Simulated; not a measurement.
# Mn2Ho2O4, PBE +U: a self-consistent calculation at fixed positions

Program: an electronic-structure code (development build), plane waves with its own PAW datasets. The cell is a known structure type with other elements put in, at an estimated volume. It was generated, and needn't be a real material.

## Input

Lengths are in Å, energies in eV and positions fractional. Keys for the starting density, mixing and convergence are left out.

```yaml
crystal:
  lattice:
    - [3.3742024, 0.0, 0.0]
    - [-1.6871017, 2.92214764, 0.0]
    - [0.0, 0.0, 11.96911838]
  atoms:
    - { symbol: Mn, position: [0.3333, 0.6667, 0.25] }
    - { symbol: Mn, position: [0.6666, 0.3333, 0.75] }
    - { symbol: Ho, position: [0.0, 0.0, 0.0] }
    - { symbol: Ho, position: [0.0, 0.0, 0.5] }
    - { symbol: O, position: [0.3333, 0.6667, 0.08941] }
    - { symbol: O, position: [0.6666, 0.3333, 0.58941] }
    - { symbol: O, position: [0.3333, 0.6667, 0.41059] }
    - { symbol: O, position: [0.6667, 0.3334, 0.91059] }
kpoints:
  mp_grid: { grid: [6, 6, 2], shift: [0.0, 0.0, 0.0] }
magnetization:
  spin_polarized: true
scf:
  occupations: { method: fermi_dirac }
hamiltonian:
  pseudopotentials: { kind: paw }
  xc: pbe
  hubbard:
    projectors: all-electron-ortho-atomic
    sites:
      - { species: Ho, l: f, u_eff: 4.57 }
      - { species: Mn, l: d, u_eff: 6.69 }
basis:
  ecutwfc: 420
```

## Result

- Free energy: -32709.5392 eV per cell, -4088.6924 eV per atom (its zero depends on the PAW datasets)
- Energy extrapolated to zero smearing: -32709.5135 eV per cell
- Valence electrons: 96
- k-points at the start of the run: 40
- Spin: collinear
- Total spin moment of the cell: about -0.3 μB

Electrons near each atom are the smooth valence density's integral over a sphere (radii in Å: Mn 1.40, Ho 1.40, O 0.95). The spheres may overlap, only waves up to 11 Å⁻¹ are summed, and the values aren't ionic charges. The spin moments are the program's own, from other spheres that don't overlap.

| Atom | Electrons | Spin moment, μB |
|---|---|---|
| Mn 1 | 14.33 | -3.71 |
| Mn 2 | 14.33 | -3.71 |
| Ho 3 | 19.16 | 3.90 |
| Ho 4 | 19.16 | 3.90 |
| O 5 | 5.80 | 0.04 |
| O 6 | 5.80 | 0.04 |
| O 7 | 5.80 | 0.04 |
| O 8 | 5.80 | 0.04 |

Long-wave Fourier components of the smooth valence density, as its integral over the cell times exp(-iG·r), in electrons:

| h k l | d, Å | Re | Im |
|---|---|---|---|
| 0 0 2 | 5.985 | 19.5 | 0.00 |
| 0 0 4 | 2.992 | 36.3 | 0.00 |
| 0 1 0 | 2.922 | 7.44 | 0.00 |
| 1 -1 0 | 2.922 | 7.44 | -0.01 |
| 1 0 0 | 2.922 | 7.44 | 0.00 |
| 0 1 1 | 2.839 | 25.3 | 0.00 |
| 0 1 -1 | 2.839 | -25.3 | 0.00 |
| 1 -1 1 | 2.839 | 25.3 | 0.01 |
| 1 -1 -1 | 2.839 | -25.3 | -0.01 |
| 1 0 1 | 2.839 | -25.3 | -0.01 |
| 1 0 -1 | 2.839 | 25.3 | 0.01 |
| 0 1 2 | 2.626 | 30.2 | 0.00 |
| 0 1 -2 | 2.626 | 30.2 | 0.00 |
| 1 -1 2 | 2.626 | 30.2 | 0.00 |

This state isn't known to be the ground state. An open f shell has many self-consistent states, and a run often ends in a higher one.
